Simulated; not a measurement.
# Zn2P2Ca, a composed functional: a self-consistent calculation at fixed positions

Program: an electronic-structure code (development build), plane waves with its own PAW datasets. The cell is strained, with displaced atoms. It was generated, and needn't be a real material.

## Input

Lengths are in Å, energies in eV and positions fractional. Keys for the starting density, mixing and convergence are left out.

```yaml
crystal:
  lattice:
    - [1.972112, 3.416567, -0.00024]
    - [-1.974039, 3.41768, 0.001391]
    - [-0.002761, 0.001125, 6.677588]
  atoms:
    - { symbol: Zn, position: [0.353347, 0.327876, 0.630938] }
    - { symbol: Zn, position: [0.688672, 0.650201, 0.361255] }
    - { symbol: P, position: [0.365219, 0.294504, 0.263521] }
    - { symbol: P, position: [0.65397, 0.659952, 0.741191] }
    - { symbol: Ca, position: [0.013494, 0.984751, 0.004749] }
kpoints:
  mp_grid: { grid: [5, 5, 3], shift: [0.0, 0.0, 0.5] }
magnetization:
  spin_polarized: false
scf:
  occupations: { method: fermi_dirac }
  lower_state_search: "off"
hamiltonian:
  pseudopotentials: { kind: paw }
  xc: { exchange: pbe, correlation: pbe }
basis:
  ecutwfc: 420
```

## Result

- Free energy: -9969.6285 eV per cell, -1993.9257 eV per atom (its zero depends on the PAW datasets)
- Energy extrapolated to zero smearing: -9969.6278 eV per cell
- Valence electrons: 44
- k-points at the start of the run: 38
- Spin: not polarised

Electrons near each atom are the smooth valence density's integral over a sphere (radii in Å: Zn 1.40, P 1.39, Ca 1.40). The spheres may overlap, only waves up to 11 Å⁻¹ are summed, and the values aren't ionic charges.

| Atom | Electrons |
|---|---|
| Zn 1 | 11.51 |
| Zn 2 | 11.52 |
| P 3 | 4.79 |
| P 4 | 4.75 |
| Ca 5 | 8.54 |

Long-wave Fourier components of the smooth valence density, as its integral over the cell times exp(-iG·r), in electrons:

| h k l | d, Å | Re | Im |
|---|---|---|---|
| 0 0 1 | 6.678 | -6.52 | -0.58 |
| 0 1 0 | 3.418 | -5.24 | -0.35 |
| 1 1 0 | 3.417 | -4.51 | 0.41 |
| 1 0 0 | 3.417 | -5.55 | 0.81 |
| 0 0 2 | 3.339 | -0.60 | -0.35 |
| 0 1 1 | 3.044 | 19.0 | 1.50 |
| 1 1 1 | 3.042 | 3.29 | 0.36 |
| 1 0 -1 | 3.042 | 3.35 | 0.40 |
| 0 1 -1 | 3.042 | 4.31 | 1.06 |
| 1 1 -1 | 3.042 | 18.9 | -1.54 |
| 1 0 1 | 3.041 | 19.3 | -2.21 |
| 0 1 2 | 2.389 | -5.79 | -1.06 |
| 1 0 -2 | 2.389 | 18.7 | -2.57 |
| 1 1 2 | 2.389 | 18.8 | -0.39 |

This state isn't known to be the ground state.
